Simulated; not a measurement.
# Th2TeN2, r2SCAN: a self-consistent calculation at fixed positions

Program: an electronic-structure code (development build), plane waves with its own PAW datasets. The cell is strained, with displaced atoms. It was generated, and needn't be a real material.

## Input

Lengths are in Å, energies in eV and positions fractional. Keys for the starting density, mixing and convergence are left out.

```yaml
crystal:
  lattice:
    - [0.048677, 3.995116, 0.019807]
    - [4.15651, 0.048677, -0.082348]
    - [2.23348, 1.990415, -6.409264]
  atoms:
    - { symbol: Th, position: [0.357783, 0.367789, 0.287689] }
    - { symbol: Th, position: [0.625425, 0.692939, 0.708674] }
    - { symbol: Te, position: [0.02594, 0.015516, 0.98604] }
    - { symbol: "N", position: [0.187336, 0.794009, 0.525076] }
    - { symbol: "N", position: [0.797993, 0.233711, 0.457161] }
kpoints:
  mp_grid: { grid: [5, 5, 3], shift: [0.5, 0.5, 0.5] }
magnetization:
  spin_polarized: false
scf:
  occupations: { method: methfessel_paxton, width: 0.0539 }
  lower_state_search: "off"
hamiltonian:
  pseudopotentials: { kind: paw }
  xc: r2scan
basis:
  ecutwfc: 500
```

## Result

- Free energy: -34261.6962 eV per cell, -6852.3392 eV per atom (its zero depends on the PAW datasets)
- Energy extrapolated to zero smearing: -34261.6962 eV per cell
- Valence electrons: 50
- k-points at the start of the run: 38
- Spin: not polarised

Electrons near each atom are the smooth valence density's integral over a sphere (radii in Å: Th 1.40, Te 1.40, N 1.02). The spheres may overlap, only waves up to 11 Å⁻¹ are summed, and the values aren't ionic charges.

| Atom | Electrons |
|---|---|
| Th 1 | 8.69 |
| Th 2 | 8.69 |
| Te 3 | 14.31 |
| N 4 | 4.95 |
| N 5 | 4.99 |

Long-wave Fourier components of the smooth valence density, as its integral over the cell times exp(-iG·r), in electrons:

| h k l | d, Å | Re | Im |
|---|---|---|---|
| 0 0 1 | 6.374 | 0.15 | 0.66 |
| 0 1 1 | 3.997 | 0.01 | 1.52 |
| 0 1 0 | 3.902 | 6.99 | -0.07 |
| 1 0 0 | 3.823 | 6.46 | -2.14 |
| 1 0 1 | 3.800 | 3.93 | -1.39 |
| 0 0 2 | 3.187 | 8.91 | 2.33 |
| 0 1 2 | 3.032 | 20.5 | -0.29 |
| 1 0 -1 | 2.926 | 11.7 | -2.00 |
| 1 1 1 | 2.914 | 9.34 | -2.61 |
| 0 1 -1 | 2.912 | 16.1 | -3.11 |
| 1 0 2 | 2.895 | 15.2 | 0.52 |
| 1 -1 0 | 2.845 | 9.72 | 0.28 |
| 1 1 2 | 2.671 | 13.3 | -0.14 |
| 1 -1 -1 | 2.632 | 12.4 | -1.00 |

This state isn't known to be the ground state.
